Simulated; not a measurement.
# Dy2As4Cu2, PBE: a self-consistent calculation at fixed positions

Program: an electronic-structure code (development build), plane waves with its own PAW datasets. The cell is strained, with displaced atoms. It was generated, and needn't be a real material.

## Input

Lengths are in Å, energies in eV and positions fractional. Keys for the starting density, mixing and convergence are left out.

```yaml
crystal:
  lattice:
    - [3.866079, -0.013868, 0.003624]
    - [-0.013868, 3.788615, -0.043367]
    - [0.009188, -0.109948, 9.511909]
  atoms:
    - { symbol: Dy, position: [0.282955, 0.169148, 0.229619] }
    - { symbol: Dy, position: [0.794359, 0.75042, 0.74357] }
    - { symbol: As, position: [0.790786, 0.270305, 0.991673] }
    - { symbol: As, position: [0.281852, 0.743797, 0.037782] }
    - { symbol: As, position: [0.723949, 0.789236, 0.322757] }
    - { symbol: As, position: [0.298025, 0.270323, 0.65101] }
    - { symbol: Cu, position: [0.778856, 0.243837, 0.500433] }
    - { symbol: Cu, position: [0.27956, 0.749403, 0.510111] }
kpoints:
  mp_grid: { grid: [5, 5, 2], shift: [0.0, 0.0, 0.0] }
magnetization:
  spin_polarized: false
scf:
  occupations: { method: fermi_dirac }
  lower_state_search: "off"
hamiltonian:
  pseudopotentials: { kind: paw }
  xc: pbe
basis:
  ecutwfc: 420
```

## Result

- Free energy: -53882.2371 eV per cell, -6735.2796 eV per atom (its zero depends on the PAW datasets)
- Energy extrapolated to zero smearing: -53881.5448 eV per cell
- Valence electrons: 138
- k-points at the start of the run: 26
- Spin: not polarised

Electrons near each atom are the smooth valence density's integral over a sphere (radii in Å: Dy 1.40, As 1.40, Cu 1.40). The spheres may overlap, only waves up to 11 Å⁻¹ are summed, and the values aren't ionic charges.

| Atom | Electrons |
|---|---|
| Dy 1 | 18.36 |
| Dy 2 | 18.03 |
| As 3 | 14.07 |
| As 4 | 14.22 |
| As 5 | 14.40 |
| As 6 | 14.53 |
| Cu 7 | 18.88 |
| Cu 8 | 18.93 |

Long-wave Fourier components of the smooth valence density, as its integral over the cell times exp(-iG·r), in electrons:

| h k l | d, Å | Re | Im |
|---|---|---|---|
| 0 0 1 | 9.510 | -21.6 | -2.49 |
| 0 0 2 | 4.755 | 13.7 | -14.1 |
| 1 0 0 | 3.866 | -3.78 | -0.08 |
| 0 1 0 | 3.788 | 7.22 | 1.65 |
| 1 0 1 | 3.584 | -8.11 | 5.35 |
| 1 0 -1 | 3.579 | 14.0 | -7.16 |
| 0 1 -1 | 3.547 | 3.52 | 9.73 |
| 0 1 1 | 3.491 | -7.14 | -11.0 |
| 0 0 3 | 3.170 | 5.40 | 2.10 |
| 1 0 2 | 3.002 | -24.7 | 1.32 |
| 1 0 -2 | 2.997 | 28.2 | -5.49 |
| 0 1 -2 | 2.997 | 3.32 | -7.38 |
| 0 1 2 | 2.930 | -19.4 | -4.06 |
| 1 -1 0 | 2.715 | -7.66 | 0.30 |

This state isn't known to be the ground state.
